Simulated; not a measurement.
# Fe2N4C2, PBE: a self-consistent calculation at fixed positions

Program: an electronic-structure code (development build), plane waves with its own PAW datasets. The cell matches entry 7054164 of the Crystallography Open Database, at 1.018 times its volume per atom.

## Input

Lengths are in Å, energies in eV and positions fractional. Keys for the starting density, mixing and convergence are left out.

```yaml
crystal:
  lattice:
    - [1.644345, 2.848088, 0.0]
    - [-1.644345, 2.848088, 0.0]
    - [0.0, 0.0, 9.457712]
  atoms:
    - { symbol: Fe, position: [0.0, 0.0, 0.5] }
    - { symbol: Fe, position: [0.0, 0.0, 0.0] }
    - { symbol: "N", position: [0.6667, 0.6666, 0.3795] }
    - { symbol: "N", position: [0.3334, 0.3333, 0.8795] }
    - { symbol: "N", position: [0.6667, 0.6666, 0.1205] }
    - { symbol: "N", position: [0.3333, 0.3333, 0.6205] }
    - { symbol: C, position: [0.6667, 0.6666, 0.25] }
    - { symbol: C, position: [0.3334, 0.3333, 0.75] }
kpoints:
  mp_grid: { grid: [6, 6, 2], shift: [0.0, 0.0, 0.5] }
magnetization:
  spin_polarized: false
scf:
  occupations: { method: fermi_dirac, width: 0.0497 }
  lower_state_search: "off"
hamiltonian:
  pseudopotentials: { kind: paw }
  xc: pbe
basis:
  ecutwfc: 420
```

## Result

- Free energy: -10994.6053 eV per cell, -1374.3257 eV per atom (its zero depends on the PAW datasets)
- Energy extrapolated to zero smearing: -10994.5606 eV per cell
- Valence electrons: 60
- k-points at the start of the run: 36
- Spin: not polarised

Electrons near each atom are the smooth valence density's integral over a sphere (radii in Å: Fe 1.40, N 1.02, C 1.06). The spheres may overlap, only waves up to 11 Å⁻¹ are summed, and the values aren't ionic charges.

| Atom | Electrons |
|---|---|
| Fe 1 | 15.43 |
| Fe 2 | 15.43 |
| N 3 | 5.30 |
| N 4 | 5.30 |
| N 5 | 5.30 |
| N 6 | 5.30 |
| C 7 | 5.26 |
| C 8 | 5.26 |

Long-wave Fourier components of the smooth valence density, as the integral over the cell of the density times exp(-iG·r), in electrons:

| h k l | d, Å | Re | Im |
|---|---|---|---|
| 0 0 2 | 4.729 | 22.4 | 0.00 |
| 0 1 0 | 2.848 | 13.6 | 0.00 |
| 1 0 0 | 2.848 | 13.6 | 0.00 |
| 1 1 0 | 2.848 | 13.6 | 0.00 |
| 0 1 1 | 2.727 | 10.7 | 0.00 |
| 0 1 -1 | 2.727 | -10.7 | 0.00 |
| 1 0 1 | 2.727 | 10.7 | 0.00 |
| 1 0 -1 | 2.727 | -10.7 | 0.00 |
| 1 1 1 | 2.727 | -10.7 | 0.00 |
| 1 1 -1 | 2.727 | 10.8 | 0.00 |
| 0 1 2 | 2.440 | 21.3 | 0.00 |
| 0 1 -2 | 2.440 | 21.3 | 0.00 |
| 1 0 2 | 2.440 | 21.3 | 0.00 |
| 1 0 -2 | 2.440 | 21.3 | 0.00 |

This state isn't known to be the ground state. Spin polarisation was switched off, and a magnetic state may lie much lower.
